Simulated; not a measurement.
# W8Zr4, PBE: a self-consistent calculation at fixed positions

Program: an electronic-structure code (development build), plane waves with its own PAW datasets. The cell is strained, with displaced atoms. It was generated, and needn't be a real material.

## Input

Lengths are in Å, energies in eV and positions fractional. Keys for the starting density, mixing and convergence are left out.

```yaml
crystal:
  lattice:
    - [-3.940019, 0.006171, 3.864996]
    - [3.897255, 0.132744, 3.822233]
    - [0.126573, 7.59625, 0.138915]
  atoms:
    - { symbol: W, position: [0.985228, 0.260958, 0.641986] }
    - { symbol: W, position: [0.50449, 0.742969, 0.120517] }
    - { symbol: W, position: [0.248528, 0.504119, 0.879146] }
    - { symbol: W, position: [0.753526, 0.998722, 0.367439] }
    - { symbol: W, position: [0.231559, 0.003998, 0.386538] }
    - { symbol: W, position: [0.722901, 0.503068, 0.872702] }
    - { symbol: W, position: [0.996947, 0.762236, 0.614601] }
    - { symbol: W, position: [0.496199, 0.253036, 0.128348] }
    - { symbol: Zr, position: [0.998829, 0.989324, 0.009276] }
    - { symbol: Zr, position: [0.516988, 0.507941, 0.498166] }
    - { symbol: Zr, position: [0.996234, 0.498222, 0.247443] }
    - { symbol: Zr, position: [0.484862, 0.991139, 0.753477] }
kpoints:
  mp_grid: { grid: [3, 4, 3], shift: [0.0, 0.5, 0.0] }
magnetization:
  spin_polarized: false
scf:
  occupations: { method: fermi_dirac }
  lower_state_search: "off"
hamiltonian:
  pseudopotentials: { kind: paw }
  xc: pbe
basis:
  ecutwfc: 420
```

## Result

- Free energy: -99814.5977 eV per cell, -8317.8831 eV per atom (its zero depends on the PAW datasets)
- Energy extrapolated to zero smearing: -99814.4831 eV per cell
- Valence electrons: 160
- k-points at the start of the run: 18
- Spin: not polarised

Electrons near each atom are the smooth valence density's integral over a sphere (radii in Å: W 1.40, Zr 1.40). The spheres may overlap, only waves up to 11 Å⁻¹ are summed, and the values aren't ionic charges.

| Atom | Electrons |
|---|---|
| W 1 | 12.51 |
| W 2 | 12.58 |
| W 3 | 12.60 |
| W 4 | 12.60 |
| W 5 | 12.60 |
| W 6 | 12.64 |
| W 7 | 12.69 |
| W 8 | 12.63 |
| Zr 9 | 9.95 |
| Zr 10 | 9.94 |
| Zr 11 | 9.95 |
| Zr 12 | 9.95 |

Long-wave Fourier components of the smooth valence density, as its integral over the cell times exp(-iG·r), in electrons:

| h k l | d, Å | Re | Im |
|---|---|---|---|
| 0 0 1 | 7.589 | 0.79 | -0.23 |
| 1 0 0 | 5.518 | -0.21 | 1.65 |
| 0 1 0 | 5.453 | -0.64 | 1.85 |
| 0 1 1 | 4.535 | -13.2 | -12.3 |
| 1 0 1 | 4.470 | -13.3 | 8.68 |
| 1 0 -1 | 4.457 | -15.1 | -11.0 |
| 0 1 -1 | 4.329 | -12.7 | 11.4 |
| 1 -1 0 | 3.917 | 3.55 | -1.14 |
| 1 1 0 | 3.841 | 3.42 | -1.88 |
| 0 0 2 | 3.795 | 0.02 | -0.44 |
| 1 -1 -1 | 3.529 | 0.70 | 4.19 |
| 1 1 1 | 3.479 | 2.79 | 1.66 |
| 1 -1 1 | 3.435 | 0.32 | 0.63 |
| 1 1 -1 | 3.378 | -3.29 | 0.76 |

This state isn't known to be the ground state.
